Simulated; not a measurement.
# OH2, HSE06: a self-consistent calculation at fixed positions

Program: an electronic-structure code (development build), plane waves with its own PAW datasets. The cell is a known structure type with other elements put in, at an estimated volume. It was generated, and needn't be a real material.

## Input

Lengths are in Å, energies in eV and positions fractional. Keys for the starting density, mixing and convergence are left out.

```yaml
crystal:
  lattice:
    - [0.0, 2.054231, 2.054231]
    - [2.054231, 0.0, 2.054231]
    - [2.054231, 2.054231, 0.0]
  atoms:
    - { symbol: O, position: [0.0, 0.0, 0.0] }
    - { symbol: H, position: [0.25, 0.25, 0.25] }
    - { symbol: H, position: [0.75, 0.75, 0.75] }
kpoints:
  mp_grid: { grid: [5, 5, 5], shift: [0, 0, 0] }
magnetization:
  spin_polarized: false
scf:
  occupations: { method: fermi_dirac, width: 0.1439 }
hamiltonian:
  pseudopotentials: { kind: paw }
  xc: hse06
basis:
  ecutwfc: 420
```

## Result

The hybrid ran on the mesh above. Its free energy and density were then corrected to a 7×7×7 mesh, by adding the change that a PBE run showed between the two meshes.

- Free energy: -594.3972 eV per cell, -198.1324 eV per atom (its zero depends on the PAW datasets)
- Valence electrons: 8
- k-points at the start of the run: 10
- Spin: not polarised

Electrons near each atom are the smooth valence density's integral over a sphere (radii in Å: O 0.95, H 0.66). The spheres may overlap, only waves up to 11 Å⁻¹ are summed, and the values aren't ionic charges.

| Atom | Electrons |
|---|---|
| O 1 | 5.51 |
| H 2 | 0.34 |
| H 3 | 0.34 |

Long-wave Fourier components of the smooth valence density, as the integral over the cell of the density times exp(-iG·r), in electrons:

| h k l | d, Å | Re | Im |
|---|---|---|---|
| 0 0 1 | 2.372 | 3.64 | 0.00 |
| 0 1 0 | 2.372 | 3.64 | 0.00 |
| 1 0 0 | 2.372 | 3.64 | 0.00 |
| 1 1 1 | 2.372 | 3.64 | 0.00 |
| 0 1 1 | 2.054 | 2.60 | 0.00 |
| 1 0 1 | 2.054 | 2.60 | 0.00 |
| 1 1 0 | 2.054 | 2.60 | 0.00 |
| 0 1 -1 | 1.453 | 1.80 | 0.00 |
| 1 0 -1 | 1.453 | 1.80 | 0.00 |
| 1 1 2 | 1.453 | 1.80 | 0.00 |
| 1 -1 0 | 1.453 | 1.80 | 0.00 |
| 1 2 1 | 1.453 | 1.80 | 0.00 |
| 2 1 1 | 1.453 | 1.80 | 0.00 |
| 0 1 2 | 1.239 | 1.04 | 0.00 |

This state isn't known to be the ground state.
